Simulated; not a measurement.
# Ni7Ho4Si8, PBE: a self-consistent calculation at fixed positions

Program: an electronic-structure code (development build), plane waves with its own PAW datasets. The cell is a crystal's, with a point defect. It was generated, and needn't be a real material.

## Input

Lengths are in Å, energies in eV and positions fractional. Keys for the starting density, mixing and convergence are left out.

```yaml
crystal:
  lattice:
    - [2.018418, 2.002, 4.885081]
    - [6.050718, -2.028108, -4.872414]
    - [1.990042, 5.968095, -4.857684]
  atoms:
    - { symbol: Ni, position: [0.178076, 0.057659, 0.63075] }
    - { symbol: Ni, position: [0.69123, 0.562827, 0.628869] }
    - { symbol: Ni, position: [0.949915, 0.312037, 0.120193] }
    - { symbol: Ni, position: [0.431942, 0.812529, 0.129746] }
    - { symbol: Ni, position: [0.570109, 0.192588, 0.863669] }
    - { symbol: Ni, position: [0.313061, 0.441349, 0.378657] }
    - { symbol: Ni, position: [0.802871, 0.937641, 0.365523] }
    - { symbol: Ho, position: [0.994687, 0.995238, 0.992725] }
    - { symbol: Ho, position: [0.503437, 0.493429, 0.002905] }
    - { symbol: Ho, position: [0.75206, 0.255325, 0.497437] }
    - { symbol: Ho, position: [0.266937, 0.753093, 0.494715] }
    - { symbol: Si, position: [0.228, 0.14491, 0.306232] }
    - { symbol: Si, position: [0.753245, 0.651104, 0.314402] }
    - { symbol: Si, position: [0.9813, 0.387178, 0.805969] }
    - { symbol: Si, position: [0.494315, 0.902649, 0.809688] }
    - { symbol: Si, position: [0.490973, 0.080506, 0.208545] }
    - { symbol: Si, position: [0.020221, 0.59993, 0.194401] }
    - { symbol: Si, position: [0.261702, 0.364073, 0.675939] }
    - { symbol: Si, position: [0.779511, 0.850322, 0.70767] }
kpoints:
  mp_grid: { grid: [4, 3, 3], shift: [0.5, 0.5, 0.5] }
magnetization:
  spin_polarized: false
scf:
  occupations: { method: fermi_dirac }
  lower_state_search: "off"
hamiltonian:
  pseudopotentials: { kind: paw }
  xc: pbe
basis:
  ecutwfc: 420
```

## Result

- Free energy: -91243.1895 eV per cell, -4802.2731 eV per atom (its zero depends on the PAW datasets)
- Energy extrapolated to zero smearing: -91241.7192 eV per cell
- Valence electrons: 242
- k-points at the start of the run: 18
- Spin: not polarised

Electrons near each atom are the smooth valence density's integral over a sphere (radii in Å: Ni 1.38, Ho 1.40, Si 1.40). The spheres may overlap, only waves up to 11 Å⁻¹ are summed, and the values aren't ionic charges.

| Atom | Electrons |
|---|---|
| Ni 1 | 17.66 |
| Ni 2 | 17.66 |
| Ni 3 | 17.61 |
| Ni 4 | 17.69 |
| Ni 5 | 17.64 |
| Ni 6 | 17.73 |
| Ni 7 | 17.69 |
| Ho 8 | 19.00 |
| Ho 9 | 18.93 |
| Ho 10 | 18.98 |
| Ho 11 | 18.99 |
| Si 12 | 3.78 |
| Si 13 | 3.73 |
| Si 14 | 3.70 |
| Si 15 | 3.61 |
| Si 16 | 3.79 |
| Si 17 | 3.65 |
| Si 18 | 3.80 |
| Si 19 | 3.63 |

Long-wave Fourier components of the smooth valence density, as the integral over the cell of the density times exp(-iG·r), in electrons:

| h k l | d, Å | Re | Im |
|---|---|---|---|
| 0 0 1 | 7.375 | -12.2 | -11.5 |
| 0 1 0 | 7.099 | 6.15 | -14.9 |
| 0 1 1 | 6.274 | 18.6 | -6.45 |
| 1 0 0 | 5.298 | -14.7 | 6.94 |
| 1 -1 0 | 5.054 | 10.9 | 13.3 |
| 1 -1 -1 | 4.877 | -38.8 | -3.21 |
| 0 1 -1 | 4.426 | -7.43 | -14.6 |
| 1 0 -1 | 4.413 | 0.26 | 12.8 |
| 1 0 1 | 4.201 | -12.9 | -3.44 |
| 0 1 2 | 3.842 | 8.20 | 6.53 |
| 1 1 0 | 3.732 | 51.9 | -16.3 |
| 0 2 1 | 3.724 | 50.2 | 16.5 |
| 1 -2 -1 | 3.716 | -10.8 | -13.2 |
| 1 -1 1 | 3.701 | 54.4 | 14.6 |

This state isn't known to be the ground state. Spin polarisation was switched off, and a magnetic state may lie much lower.
